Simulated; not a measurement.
# NiCdO3, HSE06: a self-consistent calculation at fixed positions

Program: an electronic-structure code (development build), plane waves with its own PAW datasets. The cell is a known structure type with other elements put in, at an estimated volume. It was generated, and needn't be a real material.

## Input

Lengths are in Å, energies in eV and positions fractional. Keys for the starting density, mixing and convergence are left out.

```yaml
crystal:
  lattice:
    - [3.638119, 0.0, 0.0]
    - [0.0, 3.638119, 0.0]
    - [0.0, 0.0, 4.471285]
  atoms:
    - { symbol: Ni, position: [0.0, 0.0, 0.0], spin: 2.0 }
    - { symbol: Cd, position: [0.5, 0.5, 0.5708] }
    - { symbol: O, position: [0.5, 0.0, 0.8806] }
    - { symbol: O, position: [0.0, 0.5, 0.8806] }
    - { symbol: O, position: [0.0, 0.0, 0.358] }
kpoints:
  mp_grid: { grid: [5, 5, 4], shift: [0, 0, 0] }
magnetization:
  spin_polarized: true
scf:
  occupations: { method: fermi_dirac }
hamiltonian:
  pseudopotentials: { kind: paw }
  xc: hse06
basis:
  ecutwfc: 420
```

## Result

- Free energy: -15791.7307 eV per cell, -3158.3461 eV per atom (its zero depends on the PAW datasets)
- Energy extrapolated to zero smearing: -15791.7299 eV per cell
- Valence electrons: 56
- k-points at the start of the run: 18
- Spin: collinear, with every site's spin moment under 0.01 μB

Electrons near each atom are the smooth valence density's integral over a sphere (radii in Å: Ni 1.38, Cd 1.40, O 0.95). The spheres may overlap, only waves up to 11 Å⁻¹ are summed, and the values aren't ionic charges.

| Atom | Electrons |
|---|---|
| Ni 1 | 19.14 |
| Cd 2 | 18.58 |
| O 3 | 5.67 |
| O 4 | 5.67 |
| O 5 | 5.72 |

Long-wave Fourier components of the smooth valence density, as its integral over the cell times exp(-iG·r), in electrons:

| h k l | d, Å | Re | Im |
|---|---|---|---|
| 0 0 1 | 4.471 | 5.11 | 10.1 |
| 0 1 0 | 3.638 | 4.35 | 0.00 |
| 1 0 0 | 3.638 | 4.35 | 0.00 |
| 0 1 1 | 2.822 | 21.9 | -9.03 |
| 0 1 -1 | 2.822 | 21.9 | 9.03 |
| 1 0 1 | 2.822 | 21.9 | -9.03 |
| 1 0 -1 | 2.822 | 21.9 | 9.03 |
| 1 1 0 | 2.572 | 20.3 | 0.00 |
| 1 -1 0 | 2.572 | 20.3 | 0.00 |
| 0 0 2 | 2.236 | 17.8 | 2.19 |
| 1 1 1 | 2.230 | -5.43 | -2.87 |
| 1 1 -1 | 2.230 | -5.43 | 2.87 |
| 1 -1 1 | 2.230 | -5.43 | -2.87 |
| 1 -1 -1 | 2.230 | -5.43 | 2.87 |

This state isn't known to be the ground state.
